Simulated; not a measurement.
# Na4TlP2, a composed functional: a self-consistent calculation at fixed positions

Program: an electronic-structure code (development build), plane waves with its own PAW datasets. The cell is a known structure type with other elements put in, at an estimated volume, with no exact symmetry. It was generated, and needn't be a real material.

## Input

Lengths are in Å, energies in eV and positions fractional. Keys for the starting density, mixing and convergence are left out.

```yaml
crystal:
  lattice:
    - [5.04435357, -0.0007589, -0.00086472]
    - [-2.52283339, 4.36993924, 8.264e-05]
    - [-0.00102598, -2.91372082, 8.54742451]
  atoms:
    - { symbol: Na, position: [0.220286, 0.450113, 0.619733] }
    - { symbol: Na, position: [0.769003, 0.629613, 0.40763] }
    - { symbol: Tl, position: [0.948585, 0.004469, 0.987057] }
    - { symbol: P, position: [0.116777, 0.244431, 0.296732] }
    - { symbol: P, position: [0.879384, 0.816012, 0.753601] }
    - { symbol: Na, position: [0.359647, 0.79918, 0.232008] }
    - { symbol: Na, position: [0.567659, 0.095526, 0.788742] }
kpoints:
  mp_grid: { grid: [4, 4, 2], shift: [0.0, 0.5, 0.0] }
magnetization:
  spin_polarized: false
scf:
  occupations: { method: gaussian, width: 0.1137 }
  lower_state_search: "off"
hamiltonian:
  pseudopotentials: { kind: paw }
  xc: { exchange: rpbe, correlation: none }
basis:
  ecutwfc: 420
```

## Result

- Free energy: -18721.8013 eV per cell, -2674.5430 eV per atom (its zero depends on the PAW datasets)
- Energy extrapolated to zero smearing: -18721.7968 eV per cell
- Valence electrons: 59
- k-points at the start of the run: 16
- Spin: not polarised

Electrons near each atom are the smooth valence density's integral over a sphere (radii in Å: Na 1.40, Tl 1.40, P 1.39). The spheres may overlap, only waves up to 11 Å⁻¹ are summed, and the values aren't ionic charges.

| Atom | Electrons |
|---|---|
| Na 1 | 8.28 |
| Na 2 | 8.26 |
| Tl 3 | 11.71 |
| P 4 | 4.36 |
| P 5 | 5.10 |
| Na 6 | 8.29 |
| Na 7 | 8.36 |

Long-wave Fourier components of the smooth valence density, as its integral over the cell times exp(-iG·r), in electrons:

| h k l | d, Å | Re | Im |
|---|---|---|---|
| 0 0 1 | 8.547 | 0.26 | 1.99 |
| 0 1 -1 | 4.308 | 10.7 | -5.98 |
| 1 -1 0 | 4.307 | 5.32 | 7.41 |
| 1 0 0 | 4.306 | 4.21 | 0.40 |
| 0 0 2 | 4.274 | -7.32 | 4.68 |
| 0 1 0 | 4.136 | 6.59 | 5.43 |
| 1 -1 1 | 4.136 | -0.41 | 1.13 |
| 1 0 -1 | 4.135 | 7.98 | 3.41 |
| 0 1 -2 | 3.611 | -0.58 | -7.56 |
| 1 -1 -1 | 3.611 | 1.69 | 2.43 |
| 1 0 1 | 3.609 | 0.08 | 1.77 |
| 1 0 -2 | 3.326 | 29.5 | 7.33 |
| 0 1 1 | 3.326 | 28.2 | 0.68 |
| 1 -1 2 | 3.325 | 29.2 | 2.59 |

This state isn't known to be the ground state.
